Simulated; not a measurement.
# TbSiPd3, r2SCAN +U: a self-consistent calculation at fixed positions

Program: an electronic-structure code (development build), plane waves with its own PAW datasets. The cell is a known structure type with other elements put in, at an estimated volume. It was generated, and needn't be a real material.

## Input

Lengths are in Å, energies in eV and positions fractional. Keys for the starting density, mixing and convergence are left out.

```yaml
crystal:
  lattice:
    - [4.275003, 0.0, 0.0]
    - [0.0, 4.275003, 0.0]
    - [0.0, 0.0, 4.275003]
  symmetry: { detect: false, time_reversal: true }
  atoms:
    - { symbol: Tb, position: [0.0, 0.0, 0.0] }
    - { symbol: Si, position: [0.5, 0.5, 0.5] }
    - { symbol: Pd, position: [0.0, 0.5, 0.5] }
    - { symbol: Pd, position: [0.5, 0.0, 0.5] }
    - { symbol: Pd, position: [0.5, 0.5, 0.0] }
kpoints:
  mp_grid: { grid: [4, 4, 4], shift: [0.0, 0.0, 0.0] }
magnetization:
  spin_polarized: false
scf:
  occupations: { method: tetrahedron }
hamiltonian:
  pseudopotentials: { kind: paw }
  xc: r2scan
  hubbard:
    projectors: all-electron-ortho-atomic
    sites: [{ species: Tb, l: f, u: 4.41, j: 0.84 }]
basis:
  ecutwfc: 500
```

## Result

- Free energy: -31549.7125 eV per cell, -6309.9425 eV per atom (its zero depends on the PAW datasets)
- Valence electrons: 77
- k-points at the start of the run: 36
- Spin: not polarised

Electrons near each atom are the smooth valence density's integral over a sphere (radii in Å: Tb 1.40, Si 1.40, Pd 1.40). The spheres may overlap, only waves up to 11 Å⁻¹ are summed, and the values aren't ionic charges.

| Atom | Electrons |
|---|---|
| Tb 1 | 16.69 |
| Si 2 | 5.70 |
| Pd 3 | 17.85 |
| Pd 4 | 17.85 |
| Pd 5 | 17.85 |

Eigenvalues of the Hubbard occupation matrices (for one spin):

- Tb 1 4f: 0.02 0.02 0.02 1.00 1.00 1.00 1.00

Long-wave Fourier components of the smooth valence density, as its integral over the cell times exp(-iG·r), in electrons:

| h k l | d, Å | Re | Im |
|---|---|---|---|
| 0 0 1 | 4.275 | -2.28 | 0.00 |
| 0 1 0 | 4.275 | -2.28 | 0.00 |
| 1 0 0 | 4.275 | -2.28 | 0.00 |
| 0 1 1 | 3.023 | 0.87 | 0.00 |
| 0 1 -1 | 3.023 | 0.87 | 0.00 |
| 1 0 1 | 3.023 | 0.87 | 0.00 |
| 1 0 -1 | 3.023 | 0.87 | 0.00 |
| 1 1 0 | 3.023 | 0.87 | 0.00 |
| 1 -1 0 | 3.023 | 0.87 | 0.00 |
| 1 1 1 | 2.468 | 38.3 | 0.00 |
| 1 1 -1 | 2.468 | 38.3 | 0.00 |
| 1 -1 1 | 2.468 | 38.3 | 0.00 |
| 1 -1 -1 | 2.468 | 38.3 | 0.00 |
| 0 0 2 | 2.138 | 32.8 | 0.00 |

This state isn't known to be the ground state.
